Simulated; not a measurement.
# MnBe2Pt6, a composed functional: a self-consistent calculation at fixed positions

Program: an electronic-structure code (development build), plane waves with its own PAW datasets. The cell is a known structure type with other elements put in, at an estimated volume. It was generated, and needn't be a real material.

## Input

Lengths are in Å, energies in eV and positions fractional. Keys for the starting density, mixing and convergence are left out.

```yaml
crystal:
  lattice:
    - [0.0, 3.91168, 0.0]
    - [5.139405, -1.95584, 0.0]
    - [2.880756, 0.0, -6.906965]
  atoms:
    - { symbol: Mn, position: [0.0, 0.0, 0.0] }
    - { symbol: Be, position: [0.8094, 0.6188, 0.6476] }
    - { symbol: Be, position: [0.1906, 0.3812, 0.3524] }
    - { symbol: Pt, position: [0.657, 0.314, 0.8841] }
    - { symbol: Pt, position: [0.343, 0.686, 0.1159] }
    - { symbol: Pt, position: [0.9656, 0.9312, 0.7116] }
    - { symbol: Pt, position: [0.0344, 0.0688, 0.2884] }
    - { symbol: Pt, position: [0.6939, 0.3878, 0.436] }
    - { symbol: Pt, position: [0.3061, 0.6122, 0.564] }
kpoints:
  mp_grid: { grid: [5, 4, 3], shift: [0.0, 0.5, 0.0] }
magnetization:
  spin_polarized: false
scf:
  occupations: { method: fermi_dirac, width: 0.1002 }
  lower_state_search: "off"
hamiltonian:
  pseudopotentials: { kind: paw }
  xc: { exchange: { rpw86: 0.71, slater: 0.29 }, correlation: pbe }
basis:
  ecutwfc: 420
```

## Result

- Free energy: -78897.0775 eV per cell, -8766.3419 eV per atom (its zero depends on the PAW datasets)
- Energy extrapolated to zero smearing: -78896.8965 eV per cell
- Valence electrons: 127
- k-points at the start of the run: 30
- Spin: not polarised

Electrons near each atom are the smooth valence density's integral over a sphere (radii in Å: Mn 1.40, Be 1.31, Pt 1.40). The spheres may overlap, only waves up to 11 Å⁻¹ are summed, and the values aren't ionic charges.

| Atom | Electrons |
|---|---|
| Mn 1 | 15.12 |
| Be 2 | 5.24 |
| Be 3 | 5.24 |
| Pt 4 | 17.04 |
| Pt 5 | 17.04 |
| Pt 6 | 17.04 |
| Pt 7 | 17.04 |
| Pt 8 | 17.17 |
| Pt 9 | 17.17 |

Long-wave Fourier components of the smooth valence density, as its integral over the cell times exp(-iG·r), in electrons:

| h k l | d, Å | Re | Im |
|---|---|---|---|
| 0 0 1 | 6.907 | -1.51 | 0.00 |
| 0 1 1 | 4.885 | 16.7 | 0.00 |
| 0 1 0 | 4.743 | 3.63 | 0.00 |
| 1 0 0 | 3.616 | 14.0 | 0.00 |
| 1 -1 0 | 3.616 | 14.0 | 0.00 |
| 0 1 2 | 3.507 | 17.7 | 0.00 |
| 0 0 2 | 3.454 | 8.63 | 0.00 |
| 1 0 1 | 3.416 | -7.96 | 0.00 |
| 1 -1 -1 | 3.416 | -7.96 | 0.00 |
| 0 1 -1 | 3.354 | 18.4 | 0.00 |
| 1 0 -1 | 3.026 | 12.7 | 0.00 |
| 1 -1 1 | 3.026 | 12.7 | 0.00 |
| 1 0 2 | 2.704 | -39.5 | 0.00 |
| 1 -1 -2 | 2.704 | -39.5 | 0.00 |

This state isn't known to be the ground state.
